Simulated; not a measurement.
# O8Mo2Hg2, PBE: a self-consistent calculation at fixed positions

Program: an electronic-structure code (development build), plane waves with its own PAW datasets. The cell is strained, with displaced atoms. It was generated, and needn't be a real material.

## Input

Lengths are in Å, energies in eV and positions fractional. Keys for the starting density, mixing and convergence are left out.

```yaml
crystal:
  lattice:
    - [0.076387, 6.078723, -0.13262]
    - [5.724075, -2.968197, 0.018778]
    - [2.035399, 0.129106, -4.816176]
  atoms:
    - { symbol: O, position: [0.187691, 0.197645, 0.964432] }
    - { symbol: O, position: [0.994316, 0.799961, 0.532463] }
    - { symbol: O, position: [0.818858, 0.803973, 0.034562] }
    - { symbol: O, position: [0.008339, 0.194605, 0.466593] }
    - { symbol: O, position: [0.489523, 0.228208, 0.534016] }
    - { symbol: O, position: [0.249294, 0.770096, 0.970221] }
    - { symbol: O, position: [0.518012, 0.770972, 0.47225] }
    - { symbol: O, position: [0.749398, 0.226843, 0.03159] }
    - { symbol: Mo, position: [0.190609, 0.00095, 0.743633] }
    - { symbol: Mo, position: [0.809764, 0.997357, 0.25345] }
    - { symbol: Hg, position: [0.504062, 0.497366, 0.006557] }
    - { symbol: Hg, position: [0.999277, 0.493918, 0.497015] }
kpoints:
  mp_grid: { grid: [4, 4, 4], shift: [0.0, 0.0, 0.0] }
magnetization:
  spin_polarized: false
scf:
  occupations: { method: fermi_dirac }
  lower_state_search: "off"
hamiltonian:
  pseudopotentials: { kind: paw }
  xc: pbe
basis:
  ecutwfc: 420
```

## Result

- Free energy: -42075.6771 eV per cell, -3506.3064 eV per atom (its zero depends on the PAW datasets)
- Energy extrapolated to zero smearing: -42075.6771 eV per cell
- Valence electrons: 116
- k-points at the start of the run: 36
- Spin: not polarised

Electrons near each atom are the smooth valence density's integral over a sphere (radii in Å: O 0.95, Mo 1.40, Hg 1.40). The spheres may overlap, only waves up to 11 Å⁻¹ are summed, and the values aren't ionic charges.

| Atom | Electrons |
|---|---|
| O 1 | 5.68 |
| O 2 | 5.69 |
| O 3 | 5.70 |
| O 4 | 5.71 |
| O 5 | 5.70 |
| O 6 | 5.66 |
| O 7 | 5.71 |
| O 8 | 5.68 |
| Mo 9 | 13.79 |
| Mo 10 | 13.87 |
| Hg 11 | 18.47 |
| Hg 12 | 18.61 |

Long-wave Fourier components of the smooth valence density, as its integral over the cell times exp(-iG·r), in electrons:

| h k l | d, Å | Re | Im |
|---|---|---|---|
| 0 1 0 | 5.289 | -1.45 | -0.74 |
| 1 0 0 | 5.280 | 12.4 | 0.56 |
| 1 -1 0 | 5.253 | 11.8 | -0.40 |
| 0 0 1 | 4.796 | -0.66 | -0.82 |
| 0 1 1 | 4.566 | -0.22 | 1.14 |
| 1 0 1 | 4.057 | -4.51 | 0.29 |
| 1 -1 -1 | 3.862 | 4.96 | -0.53 |
| 1 -1 1 | 3.290 | 42.2 | -1.34 |
| 1 0 -1 | 3.195 | -41.1 | 0.14 |
| 1 1 1 | 3.152 | 40.2 | 0.46 |
| 1 1 0 | 3.057 | 8.18 | -0.27 |
| 1 -2 -1 | 3.048 | -39.5 | 1.45 |
| 1 -2 0 | 3.042 | 7.63 | -0.19 |
| 2 -1 0 | 3.037 | -29.9 | 1.05 |

This state isn't known to be the ground state.
